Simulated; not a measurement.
# Li4O8H2, a composed functional: a self-consistent calculation at fixed positions

Program: an electronic-structure code (development build), plane waves with its own PAW datasets. The cell is a known structure type with other elements put in, then strained and with its atoms displaced. It was generated, and needn't be a real material.

## Input

Lengths are in Å, energies in eV and positions fractional. Keys for the starting density, mixing and convergence are left out.

```yaml
crystal:
  lattice:
    - [4.630714, 2.820294, -0.014267]
    - [4.625371, -2.811543, -0.01478]
    - [0.062847, -0.000385, -4.720556]
  atoms:
    - { symbol: Li, position: [0.648142, 0.944401, 0.748384] }
    - { symbol: Li, position: [0.060763, 0.337496, 0.757421] }
    - { symbol: Li, position: [0.343521, 0.055495, 0.245597] }
    - { symbol: Li, position: [0.954165, 0.654421, 0.239151] }
    - { symbol: O, position: [0.270819, 0.988692, 0.881514] }
    - { symbol: O, position: [0.005412, 0.732136, 0.615183] }
    - { symbol: O, position: [0.722654, 0.01547, 0.122326] }
    - { symbol: O, position: [0.979773, 0.270791, 0.381434] }
    - { symbol: H, position: [0.342842, 0.669819, 0.749761] }
    - { symbol: H, position: [0.664382, 0.337919, 0.256448] }
    - { symbol: O, position: [0.497752, 0.286036, 0.556272] }
    - { symbol: O, position: [0.696989, 0.51094, 0.949073] }
    - { symbol: O, position: [0.510871, 0.701661, 0.448626] }
    - { symbol: O, position: [0.295275, 0.486258, 0.064871] }
kpoints:
  mp_grid: { grid: [4, 4, 4], shift: [0.5, 0.0, 0.0] }
magnetization:
  spin_polarized: false
scf:
  occupations: { method: fermi_dirac }
  lower_state_search: "off"
hamiltonian:
  pseudopotentials: { kind: paw }
  xc: { exchange: rpw86, correlation: pbe }
basis:
  ecutwfc: 420
```

## Result

- Free energy: -5419.5344 eV per cell, -387.1096 eV per atom (its zero depends on the PAW datasets)
- Energy extrapolated to zero smearing: -5419.1775 eV per cell
- Valence electrons: 62
- k-points at the start of the run: 32
- Spin: not polarised

Electrons near each atom are the smooth valence density's integral over a sphere (radii in Å: Li 1.40, O 0.95, H 0.66). The spheres may overlap, only waves up to 11 Å⁻¹ are summed, and the values aren't ionic charges.

| Atom | Electrons |
|---|---|
| Li 1 | 4.02 |
| Li 2 | 3.89 |
| Li 3 | 3.92 |
| Li 4 | 4.02 |
| O 5 | 5.37 |
| O 6 | 5.33 |
| O 7 | 5.34 |
| O 8 | 5.33 |
| H 9 | 0.36 |
| H 10 | 0.37 |
| O 11 | 5.25 |
| O 12 | 5.24 |
| O 13 | 5.25 |
| O 14 | 5.26 |

Long-wave Fourier components of the smooth valence density, as its integral over the cell times exp(-iG·r), in electrons:

| h k l | d, Å | Re | Im |
|---|---|---|---|
| 1 0 0 | 4.815 | -3.75 | 0.39 |
| 0 1 0 | 4.807 | -2.76 | -0.37 |
| 0 0 1 | 4.720 | 0.02 | -0.44 |
| 1 1 0 | 4.627 | -2.41 | 0.01 |
| 1 0 1 | 3.385 | 1.01 | -0.85 |
| 0 1 1 | 3.383 | -1.62 | 0.42 |
| 1 0 -1 | 3.357 | -4.38 | -0.50 |
| 0 1 -1 | 3.353 | 4.17 | -0.73 |
| 1 1 1 | 3.332 | 0.21 | -0.49 |
| 1 1 -1 | 3.278 | -0.91 | 0.07 |
| 1 -1 0 | 2.816 | -0.25 | -0.24 |
| 2 1 0 | 2.708 | -5.93 | 0.50 |
| 1 2 0 | 2.704 | -6.11 | -0.02 |
| 1 -1 -1 | 2.418 | -7.08 | -0.47 |

This state isn't known to be the ground state.
